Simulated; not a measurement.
# Sb2Ni2Sm, PBE: a self-consistent calculation at fixed positions

Program: an electronic-structure code (development build), plane waves with its own PAW datasets. The cell is strained, with displaced atoms. It was generated, and needn't be a real material.

## Input

Lengths are in Å, energies in eV and positions fractional. Keys for the starting density, mixing and convergence are left out.

```yaml
crystal:
  lattice:
    - [0.197994, 4.179736, 0.062586]
    - [4.359568, 0.197994, -0.042921]
    - [2.328179, 2.116834, -4.874519]
  atoms:
    - { symbol: Sb, position: [0.313648, 0.31452, 0.325121] }
    - { symbol: Sb, position: [0.658015, 0.639029, 0.766009] }
    - { symbol: Ni, position: [0.76388, 0.290194, 0.501031] }
    - { symbol: Ni, position: [0.302092, 0.748447, 0.455939] }
    - { symbol: Sm, position: [0.006049, 0.989996, 0.015697] }
kpoints:
  mp_grid: { grid: [5, 5, 4], shift: [0.0, 0.5, 0.0] }
magnetization:
  spin_polarized: false
scf:
  occupations: { method: fermi_dirac }
  lower_state_search: "off"
hamiltonian:
  pseudopotentials: { kind: paw }
  xc: pbe
basis:
  ecutwfc: 420
```

## Result

- Free energy: -32889.6983 eV per cell, -6577.9397 eV per atom (its zero depends on the PAW datasets)
- Energy extrapolated to zero smearing: -32889.2940 eV per cell
- Valence electrons: 82
- k-points at the start of the run: 51
- Spin: not polarised

Electrons near each atom are the smooth valence density's integral over a sphere (radii in Å: Sb 1.40, Ni 1.38, Sm 1.40). The spheres may overlap, only waves up to 11 Å⁻¹ are summed, and the values aren't ionic charges.

| Atom | Electrons |
|---|---|
| Sb 1 | 13.84 |
| Sb 2 | 13.41 |
| Ni 3 | 18.27 |
| Ni 4 | 18.18 |
| Sm 5 | 13.77 |

Long-wave Fourier components of the smooth valence density, as its integral over the cell times exp(-iG·r), in electrons:

| h k l | d, Å | Re | Im |
|---|---|---|---|
| 0 0 1 | 4.882 | -23.6 | -4.28 |
| 0 1 1 | 4.002 | 3.29 | 1.97 |
| 0 1 0 | 3.937 | -4.28 | -0.46 |
| 1 0 0 | 3.875 | -2.80 | -0.53 |
| 1 0 1 | 3.789 | -6.32 | 1.83 |
| 1 1 1 | 3.157 | -0.72 | 3.79 |
| 1 -1 0 | 2.876 | -0.64 | 0.44 |
| 1 1 0 | 2.660 | 24.0 | -10.0 |
| 1 1 2 | 2.642 | 34.2 | -3.57 |
| 0 1 2 | 2.633 | 8.78 | -7.77 |
| 1 0 -1 | 2.604 | 27.5 | 3.73 |
| 0 1 -1 | 2.578 | 20.1 | 7.34 |
| 1 0 2 | 2.527 | 21.2 | -6.75 |
| 1 -1 -1 | 2.518 | 25.8 | -5.92 |

This state isn't known to be the ground state.
